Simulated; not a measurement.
# Ir8Y4, PBE: a self-consistent calculation at fixed positions

Program: an electronic-structure code (development build), plane waves with its own PAW datasets. The cell is a known structure type with other elements put in, then strained and with its atoms displaced. It was generated, and needn't be a real material.

## Input

Lengths are in Å, energies in eV and positions fractional. Keys for the starting density, mixing and convergence are left out.

```yaml
crystal:
  lattice:
    - [5.581487, 0.007602, 0.167413]
    - [-2.78416, 4.759238, -0.054308]
    - [0.275075, 0.055778, 9.018542]
  atoms:
    - { symbol: Ir, position: [0.832971, 0.684201, 0.26487] }
    - { symbol: Ir, position: [0.102039, 0.784593, 0.74916] }
    - { symbol: Ir, position: [0.351633, 0.173179, 0.231398] }
    - { symbol: Ir, position: [0.159265, 0.319005, 0.766576] }
    - { symbol: Ir, position: [0.85203, 0.180966, 0.257295] }
    - { symbol: Ir, position: [0.702537, 0.854777, 0.757587] }
    - { symbol: "Y", position: [0.299094, 0.637285, 0.055833] }
    - { symbol: "Y", position: [0.645991, 0.336047, 0.562548] }
    - { symbol: "Y", position: [0.293742, 0.671856, 0.456187] }
    - { symbol: "Y", position: [0.681273, 0.367256, 0.942511] }
    - { symbol: Ir, position: [0.006648, 0.009885, 0.989516] }
    - { symbol: Ir, position: [0.991514, 0.011018, 0.514373] }
kpoints:
  mp_grid: { grid: [4, 4, 2], shift: [0.5, 0.5, 0.0] }
magnetization:
  spin_polarized: false
scf:
  occupations: { method: fermi_dirac }
  lower_state_search: "off"
hamiltonian:
  pseudopotentials: { kind: paw }
  xc: pbe
basis:
  ecutwfc: 420
```

## Result

- Free energy: -110883.8544 eV per cell, -9240.3212 eV per atom (its zero depends on the PAW datasets)
- Energy extrapolated to zero smearing: -110883.6970 eV per cell
- Valence electrons: 180
- k-points at the start of the run: 16
- Spin: not polarised

Electrons near each atom are the smooth valence density's integral over a sphere (radii in Å: Ir 1.40, Y 1.40). The spheres may overlap, only waves up to 11 Å⁻¹ are summed, and the values aren't ionic charges.

| Atom | Electrons |
|---|---|
| Ir 1 | 15.84 |
| Ir 2 | 16.10 |
| Ir 3 | 15.82 |
| Ir 4 | 16.06 |
| Ir 5 | 15.84 |
| Ir 6 | 16.12 |
| Y 7 | 8.86 |
| Y 8 | 8.85 |
| Y 9 | 8.84 |
| Y 10 | 8.93 |
| Ir 11 | 16.02 |
| Ir 12 | 15.94 |

Long-wave Fourier components of the smooth valence density, as its integral over the cell times exp(-iG·r), in electrons:

| h k l | d, Å | Re | Im |
|---|---|---|---|
| 0 0 1 | 9.006 | 1.91 | 3.75 |
| 1 0 0 | 4.815 | 35.8 | 3.67 |
| 1 -1 0 | 4.806 | 28.5 | -1.56 |
| 0 1 0 | 4.763 | 21.1 | -1.69 |
| 0 0 2 | 4.503 | -29.2 | 2.56 |
| 1 0 1 | 4.353 | 8.28 | 4.20 |
| 1 -1 1 | 4.323 | -9.23 | 5.12 |
| 0 1 1 | 4.232 | -15.9 | -2.43 |
| 0 1 -1 | 4.189 | 12.8 | -3.31 |
| 1 -1 -1 | 4.162 | 14.4 | -4.19 |
| 1 0 -1 | 4.147 | -8.80 | -10.8 |
| 1 0 2 | 3.389 | -6.91 | -1.40 |
| 1 -1 2 | 3.364 | -4.37 | 2.38 |
| 0 1 2 | 3.292 | -0.78 | -2.48 |

This state isn't known to be the ground state.
